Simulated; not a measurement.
# Sm2O2Cl2, HSE06: a self-consistent calculation at fixed positions

Program: an electronic-structure code (development build), plane waves with its own PAW datasets. The cell matches entry 9009181 of the Crystallography Open Database, at 0.979 times its volume per atom.

## Input

Lengths are in Å, energies in eV and positions fractional. Keys for the starting density, mixing and convergence are left out.

```yaml
crystal:
  lattice:
    - [3.95408471, 0.0, 0.0]
    - [0.0, 3.95408471, 0.0]
    - [0.0, 0.0, 6.6738833]
  atoms:
    - { symbol: Sm, position: [0.0, 0.5, 0.17], spin: 5.0 }
    - { symbol: Sm, position: [0.5, 0.0, 0.83], spin: 5.0 }
    - { symbol: O, position: [0.0, 0.0, 0.0], spin: 0.0 }
    - { symbol: O, position: [0.5, 0.5, 0.0], spin: 0.0 }
    - { symbol: Cl, position: [0.0, 0.5, 0.63], spin: 0.0 }
    - { symbol: Cl, position: [0.5, 0.0, 0.37], spin: 0.0 }
kpoints:
  mp_grid: { grid: [3, 3, 2], shift: [0, 0, 0] }
magnetization:
  spin_polarized: true
scf:
  occupations: { method: fermi_dirac }
hamiltonian:
  pseudopotentials: { kind: paw }
  xc: hse06
total_charge: 1
basis:
  ecutwfc: 420
```

## Result

The hybrid ran on the mesh above. Its free energy and density were then corrected to a 5×5×3 mesh, by adding the change that a PBE run showed between the two meshes.

- Free energy: -19809.1606 eV per cell, -3301.5268 eV per atom (its zero depends on the PAW datasets)
- Valence electrons: 57
- Spin: collinear
- Total spin moment of the cell: about 9.0 μB

Electrons near each atom are the smooth valence density's integral over a sphere (radii in Å: Sm 1.40, O 0.95, Cl 1.28). The spheres may overlap, only waves up to 11 Å⁻¹ are summed, and the values aren't ionic charges. The spin moments are the program's own, from other spheres that don't overlap.

| Atom | Electrons | Spin moment, μB |
|---|---|---|
| Sm 1 | 13.54 | 4.84 |
| Sm 2 | 13.54 | 4.84 |
| O 3 | 5.70 | -0.34 |
| O 4 | 5.70 | -0.34 |
| Cl 5 | 6.16 | -0.17 |
| Cl 6 | 6.16 | -0.17 |

Long-wave Fourier components of the smooth valence density, as its integral over the cell times exp(-iG·r), in electrons:

| h k l | d, Å | Re | Im |
|---|---|---|---|
| 0 0 1 | 6.674 | 16.2 | 0.00 |
| 0 1 1 | 3.402 | 0.00 | 10.7 |
| 0 1 -1 | 3.402 | 0.00 | -10.7 |
| 1 0 1 | 3.402 | 0.00 | -10.7 |
| 1 0 -1 | 3.402 | 0.00 | 10.7 |
| 0 0 2 | 3.337 | -0.88 | 0.00 |
| 1 1 0 | 2.796 | -13.6 | 0.00 |
| 1 -1 0 | 2.796 | -13.6 | 0.00 |
| 1 1 1 | 2.579 | 4.72 | 0.00 |
| 1 1 -1 | 2.579 | 4.81 | 0.00 |
| 1 -1 1 | 2.579 | 4.72 | 0.00 |
| 1 -1 -1 | 2.579 | 4.81 | 0.00 |
| 0 1 2 | 2.550 | 0.00 | 17.5 |
| 0 1 -2 | 2.550 | 0.00 | -17.5 |

This state isn't known to be the ground state. A hybrid can settle in a wrong state on a partly filled d or f shell, so these values are doubtful.
